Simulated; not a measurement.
# Cu2Ga2Te4, PBE: a self-consistent calculation at fixed positions

Program: an electronic-structure code (development build), plane waves with its own PAW datasets. The cell is a crystal's, with a point defect. It was generated, and needn't be a real material.

## Input

Lengths are in Å, energies in eV and positions fractional. Keys for the starting density, mixing and convergence are left out.

```yaml
crystal:
  lattice:
    - [-0.044139, 5.966217, 0.160749]
    - [6.178577, -0.044139, -0.153663]
    - [3.219883, 2.801336, -6.107863]
  atoms:
    - { symbol: Cu, position: [0.000427, 0.012277, 0.990854] }
    - { symbol: Ga, position: [0.771895, 0.266761, 0.486881] }
    - { symbol: Te, position: [0.384624, 0.369129, 0.754957] }
    - { symbol: Te, position: [0.618461, 0.113474, 0.273841] }
    - { symbol: Te, position: [0.90398, 0.93842, 0.693737] }
    - { symbol: Te, position: [0.126917, 0.653281, 0.248587] }
    - { symbol: Ga, position: [0.529094, 0.497397, 0.005845] }
    - { symbol: Cu, position: [0.255907, 0.779597, 0.486541] }
kpoints:
  mp_grid: { grid: [4, 4, 3], shift: [0.0, 0.5, 0.0] }
magnetization:
  spin_polarized: false
scf:
  occupations: { method: cold, width: 0.0391 }
  lower_state_search: "off"
hamiltonian:
  pseudopotentials: { kind: paw }
  xc: pbe
basis:
  ecutwfc: 420
```

## Result

- Free energy: -48737.0916 eV per cell, -6092.1365 eV per atom (its zero depends on the PAW datasets)
- Energy extrapolated to zero smearing: -48737.0916 eV per cell
- Valence electrons: 128
- k-points at the start of the run: 24
- Spin: not polarised

Electrons near each atom are the smooth valence density's integral over a sphere (radii in Å: Cu 1.40, Ga 1.40, Te 1.40). The spheres may overlap, only waves up to 11 Å⁻¹ are summed, and the values aren't ionic charges.

| Atom | Electrons |
|---|---|
| Cu 1 | 18.44 |
| Ga 2 | 12.33 |
| Te 3 | 14.14 |
| Te 4 | 14.25 |
| Te 5 | 14.29 |
| Te 6 | 14.20 |
| Ga 7 | 11.87 |
| Cu 8 | 18.58 |

Long-wave Fourier components of the smooth valence density, as the integral over the cell of the density times exp(-iG·r), in electrons:

| h k l | d, Å | Re | Im |
|---|---|---|---|
| 0 0 1 | 6.099 | -6.20 | -2.52 |
| 0 1 1 | 5.620 | 5.83 | -6.56 |
| 1 0 0 | 5.469 | 7.66 | -5.94 |
| 0 1 0 | 5.401 | 13.7 | 1.79 |
| 1 0 1 | 5.247 | 3.44 | 5.81 |
| 1 -1 0 | 4.314 | -0.23 | -3.17 |
| 1 1 1 | 4.261 | 0.17 | 2.24 |
| 1 -1 -1 | 3.649 | 51.9 | -44.8 |
| 1 1 0 | 3.499 | 56.6 | 31.8 |
| 1 1 2 | 3.487 | 46.8 | -45.2 |
| 0 1 2 | 3.475 | 10.0 | 5.22 |
| 1 0 -1 | 3.444 | 2.72 | 2.40 |
| 1 -1 1 | 3.408 | 44.9 | 43.3 |
| 0 1 -1 | 3.321 | -6.97 | -8.51 |

This state isn't known to be the ground state.
